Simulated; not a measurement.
# Mn14, PBE: a self-consistent calculation at fixed positions

Program: an electronic-structure code (development build), plane waves with its own PAW datasets. The cell is a slab in vacuum. It was generated, and needn't be a real material.

## Input

Lengths are in Å, energies in eV and positions fractional. Keys for the starting density, mixing and convergence are left out.

```yaml
crystal:
  lattice:
    - [2.666338, 0.0, 0.0]
    - [-1.248934, -2.297415, 0.0]
    - [0.0, 0.0, 40.029632]
  atoms:
    - { symbol: Mn, position: [0.791806, 0.153102, 0.033038] }
    - { symbol: Mn, position: [0.480348, 0.45112, 0.08646] }
    - { symbol: Mn, position: [0.248932, 0.961309, 0.136688] }
    - { symbol: Mn, position: [0.91853, 0.234026, 0.200037] }
    - { symbol: Mn, position: [0.664255, 0.643268, 0.255025] }
    - { symbol: Mn, position: [0.305327, 0.847609, 0.30823] }
    - { symbol: Mn, position: [0.034253, 0.310222, 0.367341] }
    - { symbol: Mn, position: [0.68221, 0.588062, 0.416159] }
    - { symbol: Mn, position: [0.49133, 0.985725, 0.473456] }
    - { symbol: Mn, position: [0.968609, 0.226345, 0.527578] }
    - { symbol: Mn, position: [0.8577, 0.706449, 0.58433] }
    - { symbol: Mn, position: [0.558922, 0.078139, 0.639225] }
    - { symbol: Mn, position: [0.232291, 0.460229, 0.697127] }
    - { symbol: Mn, position: [0.952317, 0.757513, 0.764657] }
kpoints:
  mp_grid: { grid: [8, 8, 1], shift: [0.0, 0.0, 0.0] }
magnetization:
  spin_polarized: false
scf:
  occupations: { method: fermi_dirac }
  lower_state_search: "off"
hamiltonian:
  pseudopotentials: { kind: paw }
  xc: pbe
basis:
  ecutwfc: 420
```

## Result

- Free energy: -54573.6516 eV per cell, -3898.1180 eV per atom (its zero depends on the PAW datasets)
- Energy extrapolated to zero smearing: -54573.1182 eV per cell
- Valence electrons: 210
- k-points at the start of the run: 34
- Spin: not polarised

Electrons near each atom are the smooth valence density's integral over a sphere (radii in Å: Mn 1.40). The spheres may overlap, only waves up to 11 Å⁻¹ are summed, and the values aren't ionic charges.

| Atom | Electrons |
|---|---|
| Mn 1 | 14.39 |
| Mn 2 | 14.74 |
| Mn 3 | 14.58 |
| Mn 4 | 14.42 |
| Mn 5 | 14.60 |
| Mn 6 | 14.53 |
| Mn 7 | 14.66 |
| Mn 8 | 14.69 |
| Mn 9 | 14.54 |
| Mn 10 | 14.56 |
| Mn 11 | 14.53 |
| Mn 12 | 14.49 |
| Mn 13 | 14.32 |
| Mn 14 | 14.18 |

Long-wave Fourier components of the smooth valence density, as its integral over the cell times exp(-iG·r), in electrons:

| h k l | d, Å | Re | Im |
|---|---|---|---|
| 0 0 1 | 40.030 | -42.5 | -35.7 |
| 0 0 2 | 20.015 | -7.31 | -38.2 |
| 0 0 3 | 13.343 | 8.88 | -24.5 |
| 0 0 4 | 10.007 | 4.82 | -9.90 |
| 0 0 5 | 8.006 | -2.84 | -5.22 |
| 0 0 6 | 6.672 | -12.9 | -5.05 |
| 0 0 7 | 5.718 | -7.46 | -5.29 |
| 0 0 8 | 5.004 | 7.62 | -12.6 |
| 0 0 9 | 4.448 | 3.40 | -2.86 |
| 0 0 10 | 4.003 | 4.55 | 2.10 |
| 0 0 11 | 3.639 | -16.4 | -13.7 |
| 0 0 12 | 3.336 | -12.2 | -15.2 |
| 0 0 13 | 3.079 | 9.86 | -5.04 |
| 0 0 14 | 2.859 | -0.91 | 13.3 |

This state isn't known to be the ground state.
